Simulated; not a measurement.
# Ni4S8, RPBE: a self-consistent calculation at fixed positions

Program: an electronic-structure code (development build), plane waves with its own PAW datasets. The cell is a known structure type with other elements put in, at an estimated volume. It was generated, and needn't be a real material.

## Input

Lengths are in Å, energies in eV and positions fractional. Keys for the starting density, mixing and convergence are left out.

```yaml
crystal:
  lattice:
    - [5.612877, 0.0, 0.0]
    - [0.0, 5.612877, 0.0]
    - [0.0, 0.0, 5.612877]
  atoms:
    - { symbol: Ni, position: [0.0, 0.0, 0.0] }
    - { symbol: Ni, position: [0.5, 0.0, 0.5] }
    - { symbol: Ni, position: [0.5, 0.5, 0.0] }
    - { symbol: Ni, position: [0.0, 0.5, 0.5] }
    - { symbol: S, position: [0.38987, 0.38987, 0.38987] }
    - { symbol: S, position: [0.11013, 0.61013, 0.88987] }
    - { symbol: S, position: [0.88987, 0.11013, 0.61013] }
    - { symbol: S, position: [0.61013, 0.88987, 0.11013] }
    - { symbol: S, position: [0.61013, 0.61013, 0.61013] }
    - { symbol: S, position: [0.88987, 0.38987, 0.11013] }
    - { symbol: S, position: [0.11013, 0.88987, 0.38987] }
    - { symbol: S, position: [0.38987, 0.11013, 0.88987] }
kpoints:
  mp_grid: { grid: [3, 3, 3], shift: [0.5, 0.5, 0.5] }
magnetization:
  spin_polarized: false
scf:
  occupations: { method: fermi_dirac }
  lower_state_search: "off"
hamiltonian:
  pseudopotentials: { kind: paw }
  xc: rpbe
basis:
  ecutwfc: 420
```

## Result

- Free energy: -30625.4704 eV per cell, -2552.1225 eV per atom (its zero depends on the PAW datasets)
- Energy extrapolated to zero smearing: -30625.3238 eV per cell
- Valence electrons: 120
- k-points at the start of the run: 4
- Spin: not polarised

Electrons near each atom are the smooth valence density's integral over a sphere (radii in Å: Ni 1.38, S 1.32). The spheres may overlap, only waves up to 11 Å⁻¹ are summed, and the values aren't ionic charges.

| Atom | Electrons |
|---|---|
| Ni 1 | 17.82 |
| Ni 2 | 17.82 |
| Ni 3 | 17.82 |
| Ni 4 | 17.82 |
| S 5 | 5.46 |
| S 6 | 5.46 |
| S 7 | 5.46 |
| S 8 | 5.46 |
| S 9 | 5.46 |
| S 10 | 5.46 |
| S 11 | 5.46 |
| S 12 | 5.46 |

Long-wave Fourier components of the smooth valence density, as its integral over the cell times exp(-iG·r), in electrons:

| h k l | d, Å | Re | Im |
|---|---|---|---|
| 1 1 1 | 3.241 | 45.9 | 0.00 |
| 1 1 -1 | 3.241 | 45.9 | 0.00 |
| 1 -1 1 | 3.241 | 45.9 | 0.00 |
| 1 -1 -1 | 3.241 | 45.9 | 0.00 |
| 0 0 2 | 2.806 | 56.0 | 0.00 |
| 0 2 0 | 2.806 | 56.0 | 0.00 |
| 2 0 0 | 2.806 | 56.0 | 0.00 |
| 0 2 1 | 2.510 | 8.83 | 0.00 |
| 0 2 -1 | 2.510 | -8.83 | 0.00 |
| 1 0 2 | 2.510 | 8.83 | 0.00 |
| 1 0 -2 | 2.510 | -8.83 | 0.00 |
| 2 1 0 | 2.510 | 8.83 | 0.00 |
| 2 -1 0 | 2.510 | -8.83 | 0.00 |
| 1 2 1 | 2.291 | -5.34 | 0.00 |

This state isn't known to be the ground state.
